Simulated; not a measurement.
# Sb4V2O10, RPBE: a self-consistent calculation at fixed positions

Program: an electronic-structure code (development build), plane waves with its own PAW datasets. The cell is strained, with displaced atoms. It was generated, and needn't be a real material.

## Input

Lengths are in Å, energies in eV and positions fractional. Keys for the starting density, mixing and convergence are left out.

```yaml
crystal:
  lattice:
    - [8.88174843, 2.3396151, 0.00077389]
    - [8.92668445, -2.50828924, -0.01298211]
    - [0.49246192, -0.02035254, -5.61738476]
  atoms:
    - { symbol: Sb, position: [0.88399221, 0.42803047, 0.8536432] }
    - { symbol: Sb, position: [0.58301803, 0.10778955, 0.63845601] }
    - { symbol: Sb, position: [0.12831724, 0.56038407, 0.15348349] }
    - { symbol: Sb, position: [0.44277703, 0.88786297, 0.36033012] }
    - { symbol: V, position: [0.37920602, 0.62760011, 0.75313797] }
    - { symbol: V, position: [0.60583958, 0.39432108, 0.2527697] }
    - { symbol: O, position: [0.06135357, 0.93270011, 0.734886] }
    - { symbol: O, position: [0.98216069, 0.02473981, 0.2467806] }
    - { symbol: O, position: [0.5788464, 0.58039059, 0.97046269] }
    - { symbol: O, position: [0.40098312, 0.45565801, 0.52481875] }
    - { symbol: O, position: [0.43347441, 0.43799795, 0.02121715] }
    - { symbol: O, position: [0.59520705, 0.54850297, 0.48254473] }
    - { symbol: O, position: [0.64154896, 0.77505307, 0.65152736] }
    - { symbol: O, position: [0.20179063, 0.38525121, 0.86168843] }
    - { symbol: O, position: [0.3834639, 0.21505501, 0.33625403] }
    - { symbol: O, position: [0.80485233, 0.60983792, 0.15334344] }
kpoints:
  mp_grid: { grid: [4, 4, 3], shift: [0.0, 0.5, 0.5] }
magnetization:
  spin_polarized: false
scf:
  occupations: { method: gaussian, width: 0.0163 }
  lower_state_search: "off"
hamiltonian:
  pseudopotentials: { kind: paw }
  xc: rpbe
basis:
  ecutwfc: 420
```

## Result

- Free energy: -37498.0422 eV per cell, -2343.6276 eV per atom (its zero depends on the PAW datasets)
- Energy extrapolated to zero smearing: -37498.0410 eV per cell
- Valence electrons: 146
- k-points at the start of the run: 24
- Spin: not polarised

Electrons near each atom are the smooth valence density's integral over a sphere (radii in Å: Sb 1.40, V 1.40, O 0.95). The spheres may overlap, only waves up to 11 Å⁻¹ are summed, and the values aren't ionic charges.

| Atom | Electrons |
|---|---|
| Sb 1 | 13.52 |
| Sb 2 | 13.04 |
| Sb 3 | 13.38 |
| Sb 4 | 13.15 |
| V 5 | 14.22 |
| V 6 | 13.09 |
| O 7 | 5.85 |
| O 8 | 5.53 |
| O 9 | 5.86 |
| O 10 | 5.75 |
| O 11 | 5.82 |
| O 12 | 5.73 |
| O 13 | 5.73 |
| O 14 | 5.65 |
| O 15 | 5.75 |
| O 16 | 5.69 |

Long-wave Fourier components of the smooth valence density, as its integral over the cell times exp(-iG·r), in electrons:

| h k l | d, Å | Re | Im |
|---|---|---|---|
| 1 1 0 | 8.869 | 8.34 | 0.04 |
| 0 0 1 | 5.617 | -1.06 | -0.49 |
| 1 1 1 | 4.946 | 2.08 | 0.29 |
| 0 1 0 | 4.697 | -34.5 | 2.55 |
| 1 0 0 | 4.654 | -31.6 | -0.36 |
| 1 1 -1 | 4.567 | -2.01 | -2.72 |
| 2 2 0 | 4.434 | 5.10 | 1.07 |
| 1 2 0 | 3.782 | 7.83 | 2.59 |
| 2 1 0 | 3.716 | 11.7 | -2.97 |
| 0 1 1 | 3.655 | -28.2 | -0.38 |
| 2 2 1 | 3.640 | -0.01 | -2.09 |
| 1 0 1 | 3.615 | 22.8 | -0.64 |
| 0 1 -1 | 3.554 | -23.3 | -1.44 |
| 1 0 -1 | 3.553 | 25.8 | -2.49 |

This state isn't known to be the ground state.
